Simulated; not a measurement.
# Na4Ag4O4, a composed functional: a self-consistent calculation at fixed positions

Program: an electronic-structure code (development build), plane waves with its own PAW datasets. The cell matches entry 1509473 of the Crystallography Open Database, at 0.998 times its volume per atom.

## Input

Lengths are in Å, energies in eV and positions fractional. Keys for the starting density, mixing and convergence are left out.

```yaml
crystal:
  lattice:
    - [-4.75740557, 4.75740557, 2.29824666]
    - [4.75740557, -4.75740557, 2.29824666]
    - [4.75740557, 4.75740557, -2.29824666]
  atoms:
    - { symbol: Na, position: [0.7615, 0.923, 0.1615] }
    - { symbol: Na, position: [0.077, 0.2385, 0.8385] }
    - { symbol: Na, position: [0.7615, 0.6, 0.8385] }
    - { symbol: Na, position: [0.4, 0.2385, 0.1615] }
    - { symbol: Ag, position: [0.0947, 0.5947, 0.1894] }
    - { symbol: Ag, position: [0.4053, 0.5947, 0.5] }
    - { symbol: Ag, position: [0.4053, 0.9053, 0.8106] }
    - { symbol: Ag, position: [0.0947, 0.9053, 0.5] }
    - { symbol: O, position: [0.2607, 0.0667, 0.806] }
    - { symbol: O, position: [0.9333, 0.7393, 0.194] }
    - { symbol: O, position: [0.2607, 0.4547, 0.194] }
    - { symbol: O, position: [0.5453, 0.7393, 0.806] }
kpoints:
  mp_grid: { grid: [4, 4, 3], shift: [0.5, 0.5, 0.0] }
magnetization:
  spin_polarized: false
scf:
  occupations: { method: cold, width: 0.0238 }
  lower_state_search: "off"
hamiltonian:
  pseudopotentials: { kind: paw }
  xc: { exchange: { slater: 0.75, pbe: 0.25 }, correlation: pbe }
basis:
  ecutwfc: 420
```

## Result

- Free energy: -37864.6168 eV per cell, -3155.3847 eV per atom (its zero depends on the PAW datasets)
- Energy extrapolated to zero smearing: -37864.6168 eV per cell
- Valence electrons: 136
- k-points at the start of the run: 16
- Spin: not polarised

Electrons near each atom are the smooth valence density's integral over a sphere (radii in Å: Na 1.40, Ag 1.40, O 0.95). The spheres may overlap, only waves up to 11 Å⁻¹ are summed, and the values aren't ionic charges.

| Atom | Electrons |
|---|---|
| Na 1 | 8.44 |
| Na 2 | 8.44 |
| Na 3 | 8.44 |
| Na 4 | 8.44 |
| Ag 5 | 18.17 |
| Ag 6 | 18.17 |
| Ag 7 | 18.17 |
| Ag 8 | 18.17 |
| O 9 | 5.57 |
| O 10 | 5.57 |
| O 11 | 5.57 |
| O 12 | 5.57 |

Long-wave Fourier components of the smooth valence density, as its integral over the cell times exp(-iG·r), in electrons:

| h k l | d, Å | Re | Im |
|---|---|---|---|
| 0 0 1 | 6.728 | 3.65 | 0.00 |
| 1 -1 0 | 6.728 | 3.65 | 0.00 |
| 1 -1 1 | 4.757 | -12.4 | 0.00 |
| 1 -1 -1 | 4.757 | -12.4 | 0.00 |
| 0 1 0 | 4.139 | 0.68 | 33.7 |
| 0 1 -1 | 4.139 | 0.68 | -33.7 |
| 1 0 0 | 4.139 | 0.68 | -33.7 |
| 1 0 -1 | 4.139 | 0.68 | 33.7 |
| 0 0 2 | 3.364 | -19.2 | 0.00 |
| 2 -2 0 | 3.364 | -19.2 | 0.00 |
| 0 1 1 | 3.123 | 0.33 | 7.74 |
| 0 1 -2 | 3.123 | 0.33 | -7.74 |
| 1 0 1 | 3.123 | 0.33 | -7.74 |
| 1 0 -2 | 3.123 | 0.33 | 7.74 |

This state isn't known to be the ground state.
